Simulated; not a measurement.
# Ag2O4In2, r2SCAN: a self-consistent calculation at fixed positions

Program: an electronic-structure code (development build), plane waves with its own PAW datasets. The cell is strained, with displaced atoms. It was generated, and needn't be a real material.

## Input

Lengths are in Å, energies in eV and positions fractional. Keys for the starting density, mixing and convergence are left out.

```yaml
crystal:
  lattice:
    - [4.984878, 2.877867, 0.067147]
    - [-1.64798, 2.854231, 0.069836]
    - [-0.009405, -1.753394, 6.387064]
  atoms:
    - { symbol: Ag, position: [0.029577, 0.967107, 0.013703] }
    - { symbol: Ag, position: [0.501854, 0.563504, 0.031166] }
    - { symbol: O, position: [0.066223, 0.139647, 0.266401] }
    - { symbol: O, position: [0.527614, 0.584765, 0.325944] }
    - { symbol: O, position: [0.450325, 0.329676, 0.64049] }
    - { symbol: O, position: [0.938787, 0.772753, 0.660114] }
    - { symbol: In, position: [0.271704, 0.793896, 0.500373] }
    - { symbol: In, position: [0.787628, 0.292518, 0.518448] }
kpoints:
  mp_grid: { grid: [3, 6, 3], shift: [0.5, 0.0, 0.5] }
magnetization:
  spin_polarized: false
scf:
  occupations: { method: gaussian, width: 0.0748 }
  lower_state_search: "off"
hamiltonian:
  pseudopotentials: { kind: paw }
  xc: r2scan
basis:
  ecutwfc: 500
```

## Result

- Free energy: -28700.4474 eV per cell, -3587.5559 eV per atom (its zero depends on the PAW datasets)
- Energy extrapolated to zero smearing: -28700.4474 eV per cell
- Valence electrons: 88
- k-points at the start of the run: 28
- Spin: not polarised

Electrons near each atom are the smooth valence density's integral over a sphere (radii in Å: Ag 1.40, O 0.95, In 1.40). The spheres may overlap, only waves up to 11 Å⁻¹ are summed, and the values aren't ionic charges.

| Atom | Electrons |
|---|---|
| Ag 1 | 18.90 |
| Ag 2 | 18.11 |
| O 3 | 5.91 |
| O 4 | 5.76 |
| O 5 | 5.71 |
| O 6 | 5.78 |
| In 7 | 11.67 |
| In 8 | 11.83 |

Long-wave Fourier components of the smooth valence density, as the integral over the cell of the density times exp(-iG·r), in electrons:

| h k l | d, Å | Re | Im |
|---|---|---|---|
| 0 0 1 | 6.428 | 1.88 | -5.09 |
| 1 0 0 | 5.711 | 0.12 | -4.04 |
| 1 0 -1 | 4.562 | 4.59 | -4.73 |
| 1 0 1 | 4.027 | -1.39 | -0.61 |
| 0 1 0 | 3.223 | -1.89 | 7.12 |
| 0 0 2 | 3.214 | 30.8 | -13.2 |
| 0 1 -1 | 3.159 | 3.49 | 6.55 |
| 1 0 -2 | 2.964 | -2.38 | -1.58 |
| 2 0 0 | 2.856 | 23.8 | 1.46 |
| 1 -1 0 | 2.839 | 21.4 | -4.57 |
| 1 1 -1 | 2.807 | 22.3 | 5.30 |
| 1 1 0 | 2.776 | 39.5 | -9.13 |
| 2 0 -1 | 2.740 | 38.8 | -6.58 |
| 1 -1 1 | 2.723 | 38.7 | -2.91 |

This state isn't known to be the ground state.
